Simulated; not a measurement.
# Ta8Cu8N15, r2SCAN: a self-consistent calculation at fixed positions

Program: an electronic-structure code (development build), plane waves with its own PAW datasets. The cell is a crystal's, with a point defect. It was generated, and needn't be a real material. It carries a charge of +1 e.

## Input

Lengths are in Å, energies in eV and positions fractional. Keys for the starting density, mixing and convergence are left out.

```yaml
crystal:
  lattice:
    - [6.3206, 0.018542, -0.002564]
    - [-3.151971, 3.597442, 5.845316]
    - [3.136513, -7.219023, 5.85202]
  atoms:
    - { symbol: Ta, position: [0.244585, 0.255672, 0.25552] }
    - { symbol: Ta, position: [0.270103, 0.748497, 0.743758] }
    - { symbol: Ta, position: [0.264939, 0.503517, 0.997354] }
    - { symbol: Ta, position: [0.259713, 0.001397, 0.505226] }
    - { symbol: Ta, position: [0.732724, 0.232388, 0.251939] }
    - { symbol: Ta, position: [0.745031, 0.743426, 0.752371] }
    - { symbol: Ta, position: [0.749534, 0.504079, 0.003851] }
    - { symbol: Ta, position: [0.760986, 0.001871, 0.494624] }
    - { symbol: Cu, position: [0.996802, 0.004812, 0.991253] }
    - { symbol: Cu, position: [0.013169, 0.504585, 0.496666] }
    - { symbol: Cu, position: [0.015991, 0.746734, 0.243696] }
    - { symbol: Cu, position: [0.993986, 0.251896, 0.755521] }
    - { symbol: Cu, position: [0.514336, 0.008011, 0.998554] }
    - { symbol: Cu, position: [0.509925, 0.49915, 0.49543] }
    - { symbol: Cu, position: [0.510211, 0.754593, 0.248881] }
    - { symbol: Cu, position: [0.499192, 0.254482, 0.751673] }
    - { symbol: "N", position: [0.068995, 0.23896, 0.126978] }
    - { symbol: "N", position: [0.054038, 0.741567, 0.625876] }
    - { symbol: "N", position: [0.038918, 0.984339, 0.372122] }
    - { symbol: "N", position: [0.061291, 0.492148, 0.873585] }
    - { symbol: "N", position: [0.565918, 0.228303, 0.120867] }
    - { symbol: "N", position: [0.563928, 0.986663, 0.372656] }
    - { symbol: "N", position: [0.549704, 0.484267, 0.867557] }
    - { symbol: "N", position: [0.440913, 0.513494, 0.132126] }
    - { symbol: "N", position: [0.433647, 0.016946, 0.641781] }
    - { symbol: "N", position: [0.437426, 0.26148, 0.382482] }
    - { symbol: "N", position: [0.436984, 0.760321, 0.882808] }
    - { symbol: "N", position: [0.954521, 0.516969, 0.135877] }
    - { symbol: "N", position: [0.950761, 0.011684, 0.630638] }
    - { symbol: "N", position: [0.93117, 0.257365, 0.385608] }
    - { symbol: "N", position: [0.944065, 0.752879, 0.88613] }
kpoints:
  mp_grid: { grid: [4, 3, 2], shift: [0.5, 0.5, 0.5] }
magnetization:
  spin_polarized: false
scf:
  occupations: { method: cold, width: 0.013 }
  lower_state_search: "off"
hamiltonian:
  pseudopotentials: { kind: paw }
  xc: r2scan
total_charge: 1
basis:
  ecutwfc: 500
```

## Result

- Free energy: -138397.1062 eV per cell, -4464.4228 eV per atom (its zero depends on the PAW datasets)
- Energy extrapolated to zero smearing: -138397.1062 eV per cell
- Valence electrons: 330
- k-points at the start of the run: 12
- Spin: not polarised

Electrons near each atom are the smooth valence density's integral over a sphere (radii in Å: Ta 1.40, Cu 1.40, N 1.02). The spheres may overlap, only waves up to 11 Å⁻¹ are summed, and the values aren't ionic charges.

| Atom | Electrons |
|---|---|
| Ta 1 | 12.13 |
| Ta 2 | 11.83 |
| Ta 3 | 12.25 |
| Ta 4 | 12.07 |
| Ta 5 | 12.19 |
| Ta 6 | 11.84 |
| Ta 7 | 12.00 |
| Ta 8 | 12.16 |
| Cu 9 | 18.24 |
| Cu 10 | 18.25 |
| Cu 11 | 18.39 |
| Cu 12 | 18.26 |
| Cu 13 | 18.35 |
| Cu 14 | 18.22 |
| Cu 15 | 18.31 |
| Cu 16 | 18.41 |
| N 17 | 5.22 |
| N 18 | 5.22 |
| N 19 | 5.24 |
| N 20 | 5.20 |
| N 21 | 5.21 |
| N 22 | 5.33 |
| N 23 | 5.29 |
| N 24 | 5.26 |
| N 25 | 5.18 |
| N 26 | 5.25 |
| N 27 | 5.26 |
| N 28 | 5.11 |
| N 29 | 5.17 |
| N 30 | 5.25 |
| N 31 | 5.16 |

Long-wave Fourier components of the smooth valence density, as the integral over the cell of the density times exp(-iG·r), in electrons:

| h k l | d, Å | Re | Im |
|---|---|---|---|
| 0 0 1 | 9.225 | 4.34 | -3.08 |
| 0 1 0 | 6.811 | 0.14 | -5.12 |
| 0 1 1 | 5.847 | 13.7 | 3.31 |
| 1 -1 0 | 5.562 | -2.49 | -0.46 |
| 1 0 1 | 5.559 | -1.57 | 5.53 |
| 1 0 0 | 5.407 | 1.46 | -0.48 |
| 1 -1 1 | 5.381 | 5.19 | 5.04 |
| 0 1 -1 | 5.174 | -3.72 | 2.82 |
| 0 0 2 | 4.613 | -0.88 | 8.31 |
| 1 -1 -1 | 4.319 | -2.61 | 3.52 |
| 1 0 2 | 4.302 | -1.89 | -1.14 |
| 1 0 -1 | 4.098 | -4.52 | 0.37 |
| 1 -1 2 | 4.074 | -5.52 | 4.28 |
| 0 1 2 | 4.067 | 0.27 | -0.82 |

This state isn't known to be the ground state.
